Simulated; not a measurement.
# Na4H4, a composed functional: a self-consistent calculation at fixed positions

Program: an electronic-structure code (development build), plane waves with its own PAW datasets. The cell is strained, with displaced atoms. It was generated, and needn't be a real material.

## Input

Lengths are in Å, energies in eV and positions fractional. Keys for the starting density, mixing and convergence are left out.

```yaml
crystal:
  lattice:
    - [-2.370407, 2.399646, 4.955257]
    - [2.607851, -2.464638, 5.106475]
    - [2.452809, 2.395821, 0.043113]
  atoms:
    - { symbol: Na, position: [0.973217, 0.027896, 0.971625] }
    - { symbol: Na, position: [0.017001, 0.492738, 0.540862] }
    - { symbol: Na, position: [0.50225, 0.978413, 0.514674] }
    - { symbol: Na, position: [0.474843, 0.449734, 0.05139] }
    - { symbol: H, position: [0.279265, 0.229258, 0.985778] }
    - { symbol: H, position: [0.262211, 0.75523, 0.520589] }
    - { symbol: H, position: [0.732233, 0.255801, 0.424216] }
    - { symbol: H, position: [0.744708, 0.746342, 0.923462] }
kpoints:
  mp_grid: { grid: [3, 3, 5], shift: [0.0, 0.0, 0.0] }
magnetization:
  spin_polarized: false
scf:
  occupations: { method: fermi_dirac }
  lower_state_search: "off"
hamiltonian:
  pseudopotentials: { kind: paw }
  xc: { exchange: { slater: 0.71, rpw86: 0.29 }, correlation: pbesol }
basis:
  ecutwfc: 420
```

## Result

- Free energy: -5936.9734 eV per cell, -742.1217 eV per atom (its zero depends on the PAW datasets)
- Energy extrapolated to zero smearing: -5936.9734 eV per cell
- Valence electrons: 40
- k-points at the start of the run: 23
- Spin: not polarised

Electrons near each atom are the smooth valence density's integral over a sphere (radii in Å: Na 1.40, H 0.66). The spheres may overlap, only waves up to 11 Å⁻¹ are summed, and the values aren't ionic charges.

| Atom | Electrons |
|---|---|
| Na 1 | 8.26 |
| Na 2 | 8.26 |
| Na 3 | 8.31 |
| Na 4 | 8.35 |
| H 5 | 0.59 |
| H 6 | 0.57 |
| H 7 | 0.60 |
| H 8 | 0.58 |

Long-wave Fourier components of the smooth valence density, as its integral over the cell times exp(-iG·r), in electrons:

| h k l | d, Å | Re | Im |
|---|---|---|---|
| 0 1 0 | 5.836 | 0.33 | -3.11 |
| 1 0 0 | 5.608 | -0.49 | -0.62 |
| 1 1 0 | 5.026 | -0.79 | 3.00 |
| 1 -1 0 | 3.477 | -0.36 | 3.02 |
| 0 0 1 | 3.427 | -0.21 | 1.64 |
| 1 2 0 | 3.070 | 2.24 | -7.80 |
| 0 1 1 | 2.998 | -0.83 | -1.76 |
| 2 1 0 | 2.970 | 1.22 | -1.02 |
| 1 0 -1 | 2.931 | 0.61 | -3.62 |
| 1 0 1 | 2.918 | 0.24 | 4.94 |
| 0 2 0 | 2.918 | 21.3 | 3.86 |
| 0 1 -1 | 2.914 | 1.58 | -5.89 |
| 1 1 1 | 2.864 | 22.8 | -0.39 |
| 2 0 0 | 2.804 | 22.2 | 2.76 |

This state isn't known to be the ground state.
